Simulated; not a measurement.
# Sn4Dy2Li2, PBE +U: a self-consistent calculation at fixed positions

Program: an electronic-structure code (development build), plane waves with its own PAW datasets. The cell is a known structure type with other elements put in, at an estimated volume. It was generated, and needn't be a real material.

## Input

Lengths are in Å, energies in eV and positions fractional. Keys for the starting density, mixing and convergence are left out.

```yaml
crystal:
  lattice:
    - [4.33405873, 0.0, 0.0]
    - [2.16702936, -8.80852327, 0.0]
    - [0.0, 0.0, -4.41108691]
  atoms:
    - { symbol: Sn, position: [0.459, 0.082, 0.75] }
    - { symbol: Sn, position: [0.541, 0.918, 0.25] }
    - { symbol: Dy, position: [0.099, 0.802, 0.75], spin: 5.0 }
    - { symbol: Dy, position: [0.901, 0.198, 0.25], spin: -5.0 }
    - { symbol: Sn, position: [0.754, 0.492, 0.75] }
    - { symbol: Sn, position: [0.246, 0.508, 0.25] }
    - { symbol: Li, position: [0.316, 0.368, 0.75] }
    - { symbol: Li, position: [0.684, 0.632, 0.25] }
kpoints:
  mp_grid: { grid: [4, 2, 4], shift: [0.5, 0.5, 0.5] }
magnetization:
  spin_polarized: true
scf:
  occupations: { method: gaussian, width: 0.2629 }
hamiltonian:
  pseudopotentials: { kind: paw }
  xc: pbe
  hubbard:
    projectors: all-electron-ortho-atomic
    sites: [{ species: Dy, l: f, u_eff: 2.37 }]
basis:
  ecutwfc: 420
```

## Result

- Free energy: -45719.0197 eV per cell, -5714.8775 eV per atom (its zero depends on the PAW datasets)
- Energy extrapolated to zero smearing: -45718.9372 eV per cell
- Valence electrons: 102
- k-points at the start of the run: 8
- Spin: collinear
- Total spin moment of the cell: about 0.0 μB

Electrons near each atom are the smooth valence density's integral over a sphere (radii in Å: Sn 1.40, Dy 1.40, Li 1.40). The spheres may overlap, only waves up to 11 Å⁻¹ are summed, and the values aren't ionic charges. The spin moments are the program's own, from other spheres that don't overlap.

| Atom | Electrons | Spin moment, μB |
|---|---|---|
| Sn 1 | 12.55 | 0.00 |
| Sn 2 | 12.55 | 0.00 |
| Dy 3 | 17.77 | 4.71 |
| Dy 4 | 17.77 | -4.71 |
| Sn 5 | 12.45 | 0.00 |
| Sn 6 | 12.45 | 0.00 |
| Li 7 | 3.44 | 0.00 |
| Li 8 | 3.44 | 0.00 |

Long-wave Fourier components of the smooth valence density, as its integral over the cell times exp(-iG·r), in electrons:

| h k l | d, Å | Re | Im |
|---|---|---|---|
| 0 1 0 | 8.809 | 4.85 | 0.00 |
| 0 2 0 | 4.404 | 6.76 | 0.00 |
| 1 1 0 | 4.209 | 3.55 | 0.00 |
| 1 0 0 | 4.209 | 3.55 | 0.00 |
| 0 1 1 | 3.944 | -13.9 | 0.00 |
| 0 1 -1 | 3.944 | 13.9 | 0.00 |
| 1 2 0 | 3.487 | -18.6 | 0.00 |
| 1 -1 0 | 3.487 | -18.6 | 0.00 |
| 0 2 1 | 3.117 | -6.66 | 0.00 |
| 0 2 -1 | 3.117 | 6.66 | 0.00 |
| 1 0 1 | 3.045 | 5.89 | 0.00 |
| 1 0 -1 | 3.045 | -5.89 | 0.00 |
| 1 1 1 | 3.045 | -5.89 | 0.00 |
| 1 1 -1 | 3.045 | 5.89 | 0.00 |

A later search on this cell and these settings reached a lower state, so the state above isn't the ground state. An open f shell has many self-consistent states, and a run often ends in a higher one.
